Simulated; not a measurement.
# O5Li5Bi, r2SCAN: a self-consistent calculation at fixed positions

Program: an electronic-structure code (development build), plane waves with its own PAW datasets. The cell is a known structure type with other elements put in, at an estimated volume, with no exact symmetry. It was generated, and needn't be a real material.

## Input

Lengths are in Å, energies in eV and positions fractional. Keys for the starting density, mixing and convergence are left out.

```yaml
crystal:
  lattice:
    - [0.00330125, 4.22757101, 0.01785548]
    - [5.09777711, -2.10982061, -0.03181093]
    - [2.05458459, -0.02253092, -5.64458368]
  atoms:
    - { symbol: O, position: [0.513777, 0.963781, 0.900592] }
    - { symbol: O, position: [0.85766, 0.697575, 0.272009] }
    - { symbol: Li, position: [0.339168, 0.605517, 0.376318] }
    - { symbol: Bi, position: [0.964983, 0.008776, 0.018737] }
    - { symbol: Li, position: [0.711099, 0.442306, 0.666844] }
    - { symbol: O, position: [0.113784, 0.263387, 0.670494] }
    - { symbol: Li, position: [0.972376, 0.932917, 0.447651] }
    - { symbol: Li, position: [0.59072, 0.30048, 0.166941] }
    - { symbol: O, position: [0.903781, 0.677682, 0.805243] }
    - { symbol: O, position: [0.12798, 0.303421, 0.176613] }
    - { symbol: Li, position: [0.346728, 0.566465, 0.869228] }
kpoints:
  mp_grid: { grid: [5, 4, 3], shift: [0.5, 0.5, 0.5] }
magnetization:
  spin_polarized: false
scf:
  occupations: { method: cold, width: 0.2907 }
  lower_state_search: "off"
hamiltonian:
  pseudopotentials: { kind: paw }
  xc: r2scan
basis:
  ecutwfc: 500
```

## Result

- Free energy: -16280.3453 eV per cell, -1480.0314 eV per atom (its zero depends on the PAW datasets)
- Energy extrapolated to zero smearing: -16280.3453 eV per cell
- Valence electrons: 60
- k-points at the start of the run: 30
- Spin: not polarised

Electrons near each atom are the smooth valence density's integral over a sphere (radii in Å: O 0.95, Li 1.40, Bi 1.40). The spheres may overlap, only waves up to 11 Å⁻¹ are summed, and the values aren't ionic charges.

| Atom | Electrons |
|---|---|
| O 1 | 5.66 |
| O 2 | 5.88 |
| Li 3 | 2.90 |
| Bi 4 | 13.66 |
| Li 5 | 3.69 |
| O 6 | 5.65 |
| Li 7 | 3.55 |
| Li 8 | 2.93 |
| O 9 | 5.64 |
| O 10 | 5.72 |
| Li 11 | 3.41 |

Long-wave Fourier components of the smooth valence density, as the integral over the cell of the density times exp(-iG·r), in electrons:

| h k l | d, Å | Re | Im |
|---|---|---|---|
| 0 0 1 | 5.635 | 15.1 | 1.20 |
| 0 1 0 | 4.784 | 5.02 | 0.42 |
| 0 1 1 | 4.495 | 11.6 | 0.24 |
| 1 0 0 | 3.873 | 17.1 | 2.47 |
| 1 -1 0 | 3.861 | 14.9 | 2.96 |
| 1 -1 -1 | 3.429 | 2.20 | 8.18 |
| 1 0 1 | 3.409 | 2.75 | -0.72 |
| 0 1 -1 | 3.149 | 10.2 | -0.49 |
| 1 0 -1 | 3.011 | 1.97 | 4.18 |
| 1 -1 1 | 2.986 | 2.02 | -2.05 |
| 0 1 2 | 2.908 | -1.00 | 1.37 |
| 0 0 2 | 2.818 | -4.69 | 0.65 |
| 1 -2 -1 | 2.607 | 6.76 | 7.53 |
| 1 1 1 | 2.606 | 4.08 | -0.67 |

This state isn't known to be the ground state.
